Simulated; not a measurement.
# Li8Te4, PBE: a self-consistent calculation at fixed positions

Program: an electronic-structure code (development build), plane waves with its own PAW datasets. The cell is disordered. It was generated, and needn't be a real material.

## Input

Lengths are in Å, energies in eV and positions fractional. Keys for the starting density, mixing and convergence are left out.

```yaml
crystal:
  lattice:
    - [7.597769, 0.224518, 1.492786]
    - [1.522125, 5.423297, -1.64876]
    - [-0.416371, 1.756566, 6.68377]
  atoms:
    - { symbol: Li, position: [0.543417, 0.926838, 0.297125] }
    - { symbol: Li, position: [0.859538, 0.641493, 0.425568] }
    - { symbol: Li, position: [0.887174, 0.045572, 0.21833] }
    - { symbol: Li, position: [0.924858, 0.351717, 0.90332] }
    - { symbol: Li, position: [0.573934, 0.363911, 0.118137] }
    - { symbol: Li, position: [0.256108, 0.785843, 0.134779] }
    - { symbol: Li, position: [0.219096, 0.609259, 0.513809] }
    - { symbol: Li, position: [0.329891, 0.412009, 0.843998] }
    - { symbol: Te, position: [0.864353, 0.856189, 0.82139] }
    - { symbol: Te, position: [0.210319, 0.097744, 0.587522] }
    - { symbol: Te, position: [0.171139, 0.296845, 0.203151] }
    - { symbol: Te, position: [0.62206, 0.330762, 0.531628] }
kpoints:
  mp_grid: { grid: [3, 3, 3], shift: [0.5, 0.5, 0.0] }
magnetization:
  spin_polarized: false
scf:
  occupations: { method: fermi_dirac }
  lower_state_search: "off"
hamiltonian:
  pseudopotentials: { kind: paw }
  xc: pbe
basis:
  ecutwfc: 420
```

## Result

- Free energy: -29562.6107 eV per cell, -2463.5509 eV per atom (its zero depends on the PAW datasets)
- Energy extrapolated to zero smearing: -29562.5497 eV per cell
- Valence electrons: 88
- k-points at the start of the run: 14
- Spin: not polarised

Electrons near each atom are the smooth valence density's integral over a sphere (radii in Å: Li 1.40, Te 1.40). The spheres may overlap, only waves up to 11 Å⁻¹ are summed, and the values aren't ionic charges.

| Atom | Electrons |
|---|---|
| Li 1 | 2.43 |
| Li 2 | 2.46 |
| Li 3 | 2.53 |
| Li 4 | 2.47 |
| Li 5 | 2.42 |
| Li 6 | 2.43 |
| Li 7 | 2.53 |
| Li 8 | 2.58 |
| Te 9 | 14.02 |
| Te 10 | 14.10 |
| Te 11 | 14.14 |
| Te 12 | 14.07 |

Long-wave Fourier components of the smooth valence density, as the integral over the cell of the density times exp(-iG·r), in electrons:

| h k l | d, Å | Re | Im |
|---|---|---|---|
| 1 0 0 | 7.458 | 9.82 | -6.48 |
| 0 0 1 | 6.835 | -13.8 | 3.67 |
| 0 1 0 | 5.695 | 5.49 | -20.9 |
| 1 0 1 | 5.465 | -1.04 | 5.89 |
| 1 1 0 | 5.152 | -4.93 | 4.69 |
| 1 0 -1 | 4.699 | 22.0 | -0.60 |
| 0 1 -1 | 4.573 | 10.4 | 3.01 |
| 0 1 1 | 4.201 | -11.0 | 21.0 |
| 1 1 1 | 4.167 | -15.5 | 15.7 |
| 1 -1 0 | 4.084 | 22.7 | -9.19 |
| 1 1 -1 | 4.063 | -0.01 | 1.52 |
| 1 -1 1 | 3.752 | 16.3 | 27.0 |
| 2 0 0 | 3.729 | -17.8 | -10.7 |
| 2 1 0 | 3.525 | -32.9 | 14.8 |

This state isn't known to be the ground state.
